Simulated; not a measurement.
# YB2Ru3, a composed functional: a self-consistent calculation at fixed positions

Program: an electronic-structure code (development build), plane waves with its own PAW datasets. The cell is strained, with displaced atoms. It was generated, and needn't be a real material.

## Input

Lengths are in Å, energies in eV and positions fractional. Keys for the starting density, mixing and convergence are left out.

```yaml
crystal:
  lattice:
    - [5.311788, -0.141562, 0.068554]
    - [-2.77849, 4.509126, 0.001204]
    - [0.037873, 0.022634, 2.992342]
  atoms:
    - { symbol: "Y", position: [0.991072, 0.991867, 0.010689] }
    - { symbol: B, position: [0.331601, 0.666181, 0.008352] }
    - { symbol: B, position: [0.665854, 0.328209, 0.993196] }
    - { symbol: Ru, position: [0.501754, 0.001158, 0.501621], spin: 2.0 }
    - { symbol: Ru, position: [0.493846, 0.499101, 0.505102], spin: 2.0 }
    - { symbol: Ru, position: [0.999743, 0.499352, 0.494959], spin: 2.0 }
kpoints:
  mp_grid: { grid: [4, 4, 6], shift: [0, 0, 0] }
magnetization:
  spin_polarized: true
scf:
  occupations: { method: fermi_dirac }
hamiltonian:
  pseudopotentials: { kind: paw }
  xc: { preset: r2scan0, exx: 0.313 }
basis:
  ecutwfc: 500
```

## Result

- Free energy: -21841.2028 eV per cell, -3640.2005 eV per atom (its zero depends on the PAW datasets)
- Energy extrapolated to zero smearing: -21841.1986 eV per cell
- Valence electrons: 65
- k-points at the start of the run: 52
- Spin: collinear
- Total spin moment of the cell: about 0.8 μB

Electrons near each atom are the smooth valence density's integral over a sphere (radii in Å: Y 1.40, B 1.15, Ru 1.40). The spheres may overlap, only waves up to 11 Å⁻¹ are summed, and the values aren't ionic charges. The spin moments are the program's own, from other spheres that don't overlap.

| Atom | Electrons | Spin moment, μB |
|---|---|---|
| Y 1 | 9.07 | -0.12 |
| B 2 | 3.47 | -0.02 |
| B 3 | 3.43 | -0.02 |
| Ru 4 | 16.02 | 0.37 |
| Ru 5 | 15.85 | 0.20 |
| Ru 6 | 16.00 | 0.35 |

Long-wave Fourier components of the smooth valence density, as the integral over the cell of the density times exp(-iG·r), in electrons:

| h k l | d, Å | Re | Im |
|---|---|---|---|
| 1 -1 0 | 4.665 | -7.32 | 0.57 |
| 1 0 0 | 4.446 | -7.16 | 0.08 |
| 0 1 0 | 4.433 | -7.12 | 0.14 |
| 0 0 1 | 2.991 | -20.9 | -0.27 |
| 2 -1 0 | 2.652 | -2.07 | -0.47 |
| 1 -2 0 | 2.644 | -2.08 | -0.61 |
| 1 -1 1 | 2.535 | 11.3 | -0.13 |
| 1 1 0 | 2.524 | -2.19 | 0.96 |
| 1 0 1 | 2.518 | 11.1 | -0.45 |
| 1 -1 -1 | 2.502 | 11.0 | -0.44 |
| 0 1 1 | 2.499 | 11.2 | 0.14 |
| 0 1 -1 | 2.461 | 10.8 | 0.51 |
| 1 0 -1 | 2.448 | 10.8 | 1.26 |
| 2 -2 0 | 2.333 | 24.7 | 0.46 |

This state isn't known to be the ground state.
